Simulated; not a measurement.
# Cl2H2, a composed functional: a self-consistent calculation at fixed positions

Program: an electronic-structure code (development build), plane waves with its own PAW datasets. The cell is a crystal's, with a point defect. It was generated, and needn't be a real material.

## Input

Lengths are in Å, energies in eV and positions fractional. Keys for the starting density, mixing and convergence are left out.

```yaml
crystal:
  lattice:
    - [-2.691413, 0.002115, 2.694255]
    - [2.69036, -0.001244, 2.693202]
    - [-0.003359, 5.393745, 0.000872]
  atoms:
    - { symbol: Cl, position: [0.039324, 0.016607, 0.9942] }
    - { symbol: H, position: [0.552511, 0.447716, 0.503843] }
    - { symbol: Cl, position: [0.030545, 0.975298, 0.529559] }
    - { symbol: H, position: [0.506909, 0.420822, 0.994282] }
kpoints:
  mp_grid: { grid: [3, 3, 2], shift: [0, 0, 0] }
magnetization:
  spin_polarized: false
scf:
  occupations: { method: fermi_dirac }
hamiltonian:
  pseudopotentials: { kind: paw }
  xc:
    exchange: pbe
    correlation: pbe
    exx: [{ coeff: 0.199, omega: 0.705 }, { coeff: 0.039 }]
basis:
  ecutwfc: 420
```

## Result

The hybrid ran on the mesh above. Its free energy and density were then corrected to a 5×5×4 mesh, by adding the change that a PBE run showed between the two meshes.

- Free energy: -2186.1635 eV per cell, -546.5409 eV per atom (its zero depends on the PAW datasets)
- Valence electrons: 16
- k-points at the start of the run: 10
- Spin: not polarised

Electrons near each atom are the smooth valence density's integral over a sphere (radii in Å: Cl 1.28, H 0.66). The spheres may overlap, only waves up to 11 Å⁻¹ are summed, and the values aren't ionic charges.

| Atom | Electrons |
|---|---|
| Cl 1 | 5.94 |
| H 2 | 0.35 |
| Cl 3 | 5.95 |
| H 4 | 0.35 |

Long-wave Fourier components of the smooth valence density, as its integral over the cell times exp(-iG·r), in electrons:

| h k l | d, Å | Re | Im |
|---|---|---|---|
| 0 0 1 | 5.394 | 0.06 | 1.28 |
| 1 0 0 | 3.808 | 7.52 | -1.72 |
| 0 1 0 | 3.807 | 7.73 | -0.29 |
| 1 0 1 | 3.113 | 0.15 | 0.37 |
| 0 1 -1 | 3.111 | 0.19 | -1.74 |
| 1 0 -1 | 3.109 | -0.15 | -1.09 |
| 0 1 1 | 3.109 | 0.05 | -0.27 |
| 0 0 2 | 2.697 | 6.55 | -0.86 |
| 1 1 0 | 2.694 | 6.23 | -0.88 |
| 1 -1 0 | 2.691 | 6.08 | -1.83 |
| 1 1 1 | 2.410 | -0.09 | -0.01 |
| 1 1 -1 | 2.410 | -0.17 | -1.06 |
| 1 -1 1 | 2.409 | 0.32 | 0.97 |
| 1 -1 -1 | 2.407 | -0.02 | -0.03 |

This state isn't known to be the ground state.
